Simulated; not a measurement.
# Ge2Ni2Co2, a composed functional +U: a self-consistent calculation at fixed positions

Program: an electronic-structure code (development build), plane waves with its own PAW datasets. The cell is a known structure type with other elements put in, at an estimated volume. It was generated, and needn't be a real material.

## Input

Lengths are in Å, energies in eV and positions fractional. Keys for the starting density, mixing and convergence are left out.

```yaml
crystal:
  lattice:
    - [1.942641, 3.364748, 0.0]
    - [-1.942641, 3.364748, 0.0]
    - [0.0, 0.0, 4.911298]
  atoms:
    - { symbol: Ge, position: [0.3333, 0.3334, 0.25] }
    - { symbol: Ge, position: [0.6666, 0.6667, 0.75] }
    - { symbol: Ni, position: [0.3333, 0.3334, 0.75] }
    - { symbol: Ni, position: [0.6666, 0.6667, 0.25] }
    - { symbol: Co, position: [0.0, 0.0, 0.0] }
    - { symbol: Co, position: [0.0, 0.0, 0.5] }
kpoints:
  mp_grid: { grid: [5, 5, 4], shift: [0.0, 0.0, 0.0] }
magnetization:
  spin_polarized: false
scf:
  occupations: { method: tetrahedron }
  lower_state_search: "off"
hamiltonian:
  pseudopotentials: { kind: paw }
  xc: { exchange: rpw86, correlation: lyp }
  hubbard:
    projectors: all-electron-ortho-atomic
    sites:
      - { species: Co, l: d, u_eff: 5.65 }
      - { species: Ni, l: d, u_eff: 5.16 }
basis:
  ecutwfc: 420
```

## Result

- Free energy: -30678.5655 eV per cell, -5113.0943 eV per atom (its zero depends on the PAW datasets)
- Valence electrons: 98
- k-points at the start of the run: 27
- Spin: not polarised

Electrons near each atom are the smooth valence density's integral over a sphere (radii in Å: Ge 1.40, Ni 1.38, Co 1.39). The spheres may overlap, only waves up to 11 Å⁻¹ are summed, and the values aren't ionic charges.

| Atom | Electrons |
|---|---|
| Ge 1 | 13.65 |
| Ge 2 | 13.65 |
| Ni 3 | 18.53 |
| Ni 4 | 18.53 |
| Co 5 | 17.31 |
| Co 6 | 17.31 |

Eigenvalues of the Hubbard occupation matrices (for one spin):

- Ni 3 3d: 0.88 0.90 0.90 0.93 0.93
- Ni 4 3d: 0.88 0.90 0.90 0.93 0.93
- Co 5 3d: 0.72 0.72 0.87 0.89 0.89
- Co 6 3d: 0.72 0.72 0.87 0.89 0.89

Long-wave Fourier components of the smooth valence density, as its integral over the cell times exp(-iG·r), in electrons:

| h k l | d, Å | Re | Im |
|---|---|---|---|
| 0 1 0 | 3.365 | 2.17 | 0.01 |
| 1 0 0 | 3.365 | 2.17 | -0.01 |
| 1 1 0 | 3.365 | 2.19 | 0.00 |
| 0 1 1 | 2.776 | 6.90 | 0.00 |
| 0 1 -1 | 2.776 | -6.90 | 0.00 |
| 1 0 1 | 2.776 | 6.90 | 0.00 |
| 1 0 -1 | 2.776 | -6.90 | 0.00 |
| 1 1 1 | 2.776 | -6.90 | 0.00 |
| 1 1 -1 | 2.776 | 6.90 | 0.00 |
| 0 0 2 | 2.456 | -19.1 | 0.00 |
| 0 1 2 | 1.984 | 37.0 | -0.01 |
| 0 1 -2 | 1.984 | 37.0 | -0.01 |
| 1 0 2 | 1.984 | 37.0 | 0.01 |
| 1 0 -2 | 1.984 | 37.0 | 0.01 |

A later search on this cell and these settings reached a lower state, so the state above isn't the ground state.
